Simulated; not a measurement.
# La3Ru2O10, PBE: a self-consistent calculation at fixed positions

Program: an electronic-structure code (development build), plane waves with its own PAW datasets. The cell is a known structure type with other elements put in, at an estimated volume. It was generated, and needn't be a real material.

## Input

Lengths are in Å, energies in eV and positions fractional. Keys for the starting density, mixing and convergence are left out.

```yaml
crystal:
  lattice:
    - [4.012688, 4.039064, 0.0]
    - [4.012688, -4.039064, 0.0]
    - [3.071211, 0.0, -6.364445]
  atoms:
    - { symbol: La, position: [0.5, 0.5, 0.0] }
    - { symbol: La, position: [0.24319, 0.75681, 0.5] }
    - { symbol: La, position: [0.75681, 0.24319, 0.5] }
    - { symbol: Ru, position: [0.13397, 0.13397, 0.82162] }
    - { symbol: Ru, position: [0.86603, 0.86603, 0.17838] }
    - { symbol: O, position: [0.86059, 0.86059, 0.8941] }
    - { symbol: O, position: [0.13941, 0.13941, 0.1059] }
    - { symbol: O, position: [0.37728, 0.90258, 0.78779] }
    - { symbol: O, position: [0.09742, 0.62272, 0.21221] }
    - { symbol: O, position: [0.62272, 0.09742, 0.21221] }
    - { symbol: O, position: [0.90258, 0.37728, 0.78779] }
    - { symbol: O, position: [0.40242, 0.40242, 0.71862] }
    - { symbol: O, position: [0.59758, 0.59758, 0.28138] }
    - { symbol: O, position: [0.17857, 0.17857, 0.52311] }
    - { symbol: O, position: [0.82143, 0.82143, 0.47689] }
kpoints:
  mp_grid: { grid: [4, 4, 3], shift: [0.5, 0.5, 0.0] }
magnetization:
  spin_polarized: false
scf:
  occupations: { method: methfessel_paxton, width: 0.0595 }
  lower_state_search: "off"
hamiltonian:
  pseudopotentials: { kind: paw }
  xc: pbe
basis:
  ecutwfc: 420
```

## Result

- Free energy: -36190.3457 eV per cell, -2412.6897 eV per atom (its zero depends on the PAW datasets)
- Energy extrapolated to zero smearing: -36190.3449 eV per cell
- Valence electrons: 125
- k-points at the start of the run: 16
- Spin: not polarised

Electrons near each atom are the smooth valence density's integral over a sphere (radii in Å: La 1.40, Ru 1.40, O 0.95). The spheres may overlap, only waves up to 11 Å⁻¹ are summed, and the values aren't ionic charges.

| Atom | Electrons |
|---|---|
| La 1 | 8.12 |
| La 2 | 8.14 |
| La 3 | 8.14 |
| Ru 4 | 15.89 |
| Ru 5 | 15.89 |
| O 6 | 5.61 |
| O 7 | 5.61 |
| O 8 | 5.62 |
| O 9 | 5.62 |
| O 10 | 5.62 |
| O 11 | 5.62 |
| O 12 | 5.71 |
| O 13 | 5.71 |
| O 14 | 5.65 |
| O 15 | 5.65 |

Long-wave Fourier components of the smooth valence density, as its integral over the cell times exp(-iG·r), in electrons:

| h k l | d, Å | Re | Im |
|---|---|---|---|
| 0 0 1 | 6.364 | 4.44 | 0.00 |
| 0 1 0 | 5.386 | 14.5 | 0.00 |
| 1 0 0 | 5.386 | 14.5 | 0.00 |
| 0 1 1 | 4.984 | 23.4 | 0.00 |
| 1 0 1 | 4.984 | 23.4 | 0.00 |
| 1 -1 0 | 4.039 | 27.8 | 0.00 |
| 1 1 1 | 3.970 | 22.0 | 0.00 |
| 1 1 0 | 3.614 | 5.15 | 0.00 |
| 0 1 -1 | 3.579 | -14.7 | 0.00 |
| 1 0 -1 | 3.579 | -14.7 | 0.00 |
| 1 -1 1 | 3.410 | 15.1 | 0.00 |
| 1 -1 -1 | 3.410 | 15.1 | 0.00 |
| 0 1 2 | 3.237 | 0.04 | 0.00 |
| 1 0 2 | 3.237 | 0.04 | 0.00 |

This state isn't known to be the ground state.
